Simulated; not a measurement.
# Bi2O6Al2, PBE: a self-consistent calculation at fixed positions

Program: an electronic-structure code (development build), plane waves with its own PAW datasets. The cell is strained, with displaced atoms. It was generated, and needn't be a real material.

## Input

Lengths are in Å, energies in eV and positions fractional. Keys for the starting density, mixing and convergence are left out.

```yaml
crystal:
  lattice:
    - [2.590222, 4.663163, -0.034317]
    - [-2.605172, 4.671795, -0.075763]
    - [0.039405, -3.164437, 4.356355]
  atoms:
    - { symbol: Bi, position: [0.997104, 0.99773, 0.989595] }
    - { symbol: Bi, position: [0.500987, 0.499917, 0.506341] }
    - { symbol: O, position: [0.49556, 0.423914, 0.872399] }
    - { symbol: O, position: [0.945459, 0.485129, 0.870688] }
    - { symbol: O, position: [0.442442, 0.949629, 0.873396] }
    - { symbol: O, position: [0.449904, 0.940339, 0.379124] }
    - { symbol: O, position: [0.936555, 0.985533, 0.381474] }
    - { symbol: O, position: [0.987619, 0.452702, 0.3724] }
    - { symbol: Al, position: [0.222784, 0.223503, 0.672531] }
    - { symbol: Al, position: [0.733013, 0.720912, 0.169761] }
kpoints:
  mp_grid: { grid: [4, 4, 4], shift: [0.5, 0.5, 0.5] }
magnetization:
  spin_polarized: false
scf:
  occupations: { method: fermi_dirac }
  lower_state_search: "off"
hamiltonian:
  pseudopotentials: { kind: paw }
  xc: pbe
basis:
  ecutwfc: 420
```

## Result

- Free energy: -29277.3506 eV per cell, -2927.7351 eV per atom (its zero depends on the PAW datasets)
- Energy extrapolated to zero smearing: -29277.3506 eV per cell
- Valence electrons: 72
- k-points at the start of the run: 32
- Spin: not polarised

Electrons near each atom are the smooth valence density's integral over a sphere (radii in Å: Bi 1.40, O 0.95, Al 1.40). The spheres may overlap, only waves up to 11 Å⁻¹ are summed, and the values aren't ionic charges.

| Atom | Electrons |
|---|---|
| Bi 1 | 12.73 |
| Bi 2 | 12.85 |
| O 3 | 5.83 |
| O 4 | 5.87 |
| O 5 | 5.84 |
| O 6 | 5.82 |
| O 7 | 5.83 |
| O 8 | 5.83 |
| Al 9 | 4.36 |
| Al 10 | 4.36 |

Long-wave Fourier components of the smooth valence density, as its integral over the cell times exp(-iG·r), in electrons:

| h k l | d, Å | Re | Im |
|---|---|---|---|
| 1 1 -1 | 4.424 | -0.23 | -0.90 |
| 0 0 1 | 4.318 | -0.43 | 1.45 |
| 1 0 0 | 4.282 | -0.08 | 0.84 |
| 0 1 0 | 4.255 | 0.18 | -0.26 |
| 0 1 -1 | 3.766 | 8.87 | 5.58 |
| 1 1 0 | 3.744 | 8.99 | -5.79 |
| 1 0 -1 | 3.710 | 9.54 | 6.67 |
| 1 1 -2 | 2.691 | 10.1 | 6.39 |
| 1 2 -1 | 2.672 | 5.80 | -0.14 |
| 2 1 -1 | 2.666 | 5.83 | -0.72 |
| 1 0 1 | 2.638 | 8.80 | -5.69 |
| 0 1 1 | 2.606 | 9.20 | -5.88 |
| 1 -1 0 | 2.597 | 5.21 | -0.66 |
| 1 2 -2 | 2.302 | -3.21 | -4.18 |

This state isn't known to be the ground state.
